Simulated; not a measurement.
# Sn6As4, PBE with spin-orbit coupling: a self-consistent calculation at fixed positions

Program: an electronic-structure code (development build), plane waves with its own PAW datasets. The cell is a known structure type with other elements put in, at an estimated volume. It was generated, and needn't be a real material.

## Input

Lengths are in Å, energies in eV and positions fractional. Keys for the starting density, mixing and convergence are left out.

```yaml
crystal:
  lattice:
    - [6.498475, 0.0, 0.0]
    - [0.0, 6.498475, 0.0]
    - [0.0, 0.0, 6.498475]
  atoms:
    - { symbol: Sn, position: [0.0, 0.5, 0.5] }
    - { symbol: Sn, position: [0.0, 0.5, 0.0] }
    - { symbol: Sn, position: [0.5, 0.0, 0.5] }
    - { symbol: Sn, position: [0.0, 0.0, 0.5] }
    - { symbol: Sn, position: [0.5, 0.0, 0.0] }
    - { symbol: Sn, position: [0.5, 0.5, 0.0] }
    - { symbol: As, position: [0.25, 0.25, 0.25] }
    - { symbol: As, position: [0.25, 0.75, 0.75] }
    - { symbol: As, position: [0.75, 0.75, 0.25] }
    - { symbol: As, position: [0.75, 0.25, 0.75] }
kpoints:
  mp_grid: { grid: [3, 3, 3], shift: [0.5, 0.5, 0.5] }
magnetization:
  noncollinear: true
  spin_orbit: true
scf:
  occupations: { method: fermi_dirac }
hamiltonian:
  pseudopotentials: { kind: paw_fr }
  xc: pbe
basis:
  ecutwfc: 420
```

## Result

- Free energy: -55581.1826 eV per cell, -5558.1183 eV per atom (its zero depends on the PAW datasets)
- Energy extrapolated to zero smearing: -55581.1244 eV per cell
- Valence electrons: 144
- k-points at the start of the run: 4
- Spin: spinor wavefunctions, with every site's spin moment under 0.01 μB

Electrons near each atom are the smooth valence density's integral over a sphere (radii in Å: Sn 1.40, As 1.40). The spheres may overlap, only waves up to 11 Å⁻¹ are summed, and the values aren't ionic charges.

| Atom | Electrons |
|---|---|
| Sn 1 | 12.24 |
| Sn 2 | 12.24 |
| Sn 3 | 12.24 |
| Sn 4 | 12.24 |
| Sn 5 | 12.24 |
| Sn 6 | 12.24 |
| As 7 | 14.03 |
| As 8 | 14.03 |
| As 9 | 14.03 |
| As 10 | 14.03 |

Long-wave Fourier components of the smooth valence density, as its integral over the cell times exp(-iG·r), in electrons:

| h k l | d, Å | Re | Im |
|---|---|---|---|
| 0 1 1 | 4.595 | -21.4 | 0.00 |
| 0 1 -1 | 4.595 | -21.4 | 0.00 |
| 1 0 1 | 4.595 | -21.4 | 0.00 |
| 1 0 -1 | 4.595 | -21.4 | 0.00 |
| 1 1 0 | 4.595 | -21.4 | 0.00 |
| 1 -1 0 | 4.595 | -21.4 | 0.00 |
| 1 1 1 | 3.752 | 0.00 | 45.7 |
| 1 1 -1 | 3.752 | 0.00 | -45.7 |
| 1 -1 1 | 3.752 | 0.00 | -45.7 |
| 1 -1 -1 | 3.752 | 0.00 | 45.7 |
| 0 0 2 | 3.249 | 9.84 | 0.00 |
| 0 2 0 | 3.249 | 9.84 | 0.00 |
| 2 0 0 | 3.249 | 9.84 | 0.00 |
| 1 1 2 | 2.653 | -14.4 | 0.00 |

This state isn't known to be the ground state.
